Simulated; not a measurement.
# Li2Mo4O8, a composed functional: a self-consistent calculation at fixed positions

Program: an electronic-structure code (development build), plane waves with its own PAW datasets. The cell is a known structure type with other elements put in, then strained and with its atoms displaced. It was generated, and needn't be a real material.

## Input

Lengths are in Å, energies in eV and positions fractional. Keys for the starting density, mixing and convergence are left out.

```yaml
crystal:
  lattice:
    - [-0.020305, 4.48891, 4.429683]
    - [3.973683, 0.175727, 4.233652]
    - [4.166789, 4.485985, -0.017379]
  atoms:
    - { symbol: Li, position: [0.998581, 0.001187, 0.980576] }
    - { symbol: Li, position: [0.256818, 0.279874, 0.216763] }
    - { symbol: Mo, position: [0.58983, 0.636952, 0.599385] }
    - { symbol: Mo, position: [0.149039, 0.593477, 0.634513] }
    - { symbol: Mo, position: [0.663289, 0.647953, 0.113682] }
    - { symbol: Mo, position: [0.65894, 0.107852, 0.632995] }
    - { symbol: O, position: [0.359962, 0.433515, 0.396905] }
    - { symbol: O, position: [0.435281, 0.899988, 0.82239] }
    - { symbol: O, position: [0.388082, 0.381931, 0.874959] }
    - { symbol: O, position: [0.866243, 0.416008, 0.878759] }
    - { symbol: O, position: [0.860548, 0.349582, 0.395945] }
    - { symbol: O, position: [0.871566, 0.828008, 0.84319] }
    - { symbol: O, position: [0.328989, 0.854069, 0.386697] }
    - { symbol: O, position: [0.878586, 0.885532, 0.349802] }
kpoints:
  mp_grid: { grid: [4, 4, 4], shift: [0.5, 0.5, 0.5] }
magnetization:
  spin_polarized: false
scf:
  occupations: { method: fermi_dirac }
  lower_state_search: "off"
hamiltonian:
  pseudopotentials: { kind: paw }
  xc:
    exchange: { pbe: { weight: 1.0, kappa: 0.754, mu: 0.1701 } }
    correlation: pbesol
basis:
  ecutwfc: 420
```

## Result

- Free energy: -24644.0740 eV per cell, -1760.2910 eV per atom (its zero depends on the PAW datasets)
- Energy extrapolated to zero smearing: -24643.9712 eV per cell
- Valence electrons: 110
- k-points at the start of the run: 32
- Spin: not polarised

Electrons near each atom are the smooth valence density's integral over a sphere (radii in Å: Li 1.40, Mo 1.40, O 0.95). The spheres may overlap, only waves up to 11 Å⁻¹ are summed, and the values aren't ionic charges.

| Atom | Electrons |
|---|---|
| Li 1 | 3.34 |
| Li 2 | 3.78 |
| Mo 3 | 13.04 |
| Mo 4 | 14.28 |
| Mo 5 | 13.59 |
| Mo 6 | 13.64 |
| O 7 | 5.93 |
| O 8 | 5.77 |
| O 9 | 5.77 |
| O 10 | 5.76 |
| O 11 | 5.79 |
| O 12 | 6.12 |
| O 13 | 5.79 |
| O 14 | 5.62 |

Long-wave Fourier components of the smooth valence density, as its integral over the cell times exp(-iG·r), in electrons:

| h k l | d, Å | Re | Im |
|---|---|---|---|
| 0 0 1 | 5.013 | -15.1 | 15.7 |
| 1 0 0 | 5.005 | -12.5 | 14.5 |
| 1 1 1 | 4.969 | -24.7 | -13.0 |
| 0 1 0 | 4.709 | -14.4 | 16.2 |
| 1 0 1 | 4.394 | 2.67 | 0.16 |
| 1 1 0 | 4.333 | -1.04 | 2.11 |
| 0 1 1 | 4.074 | 0.53 | -1.02 |
| 2 1 1 | 3.153 | 4.06 | -7.97 |
| 1 1 2 | 3.053 | 6.19 | -3.65 |
| 1 0 -1 | 3.048 | 4.74 | 7.05 |
| 0 1 -1 | 3.022 | 2.73 | -0.47 |
| 1 -1 0 | 2.926 | 4.01 | 6.73 |
| 1 2 1 | 2.894 | 6.07 | -4.72 |
| 2 1 2 | 2.677 | 18.5 | -12.4 |

This state isn't known to be the ground state.
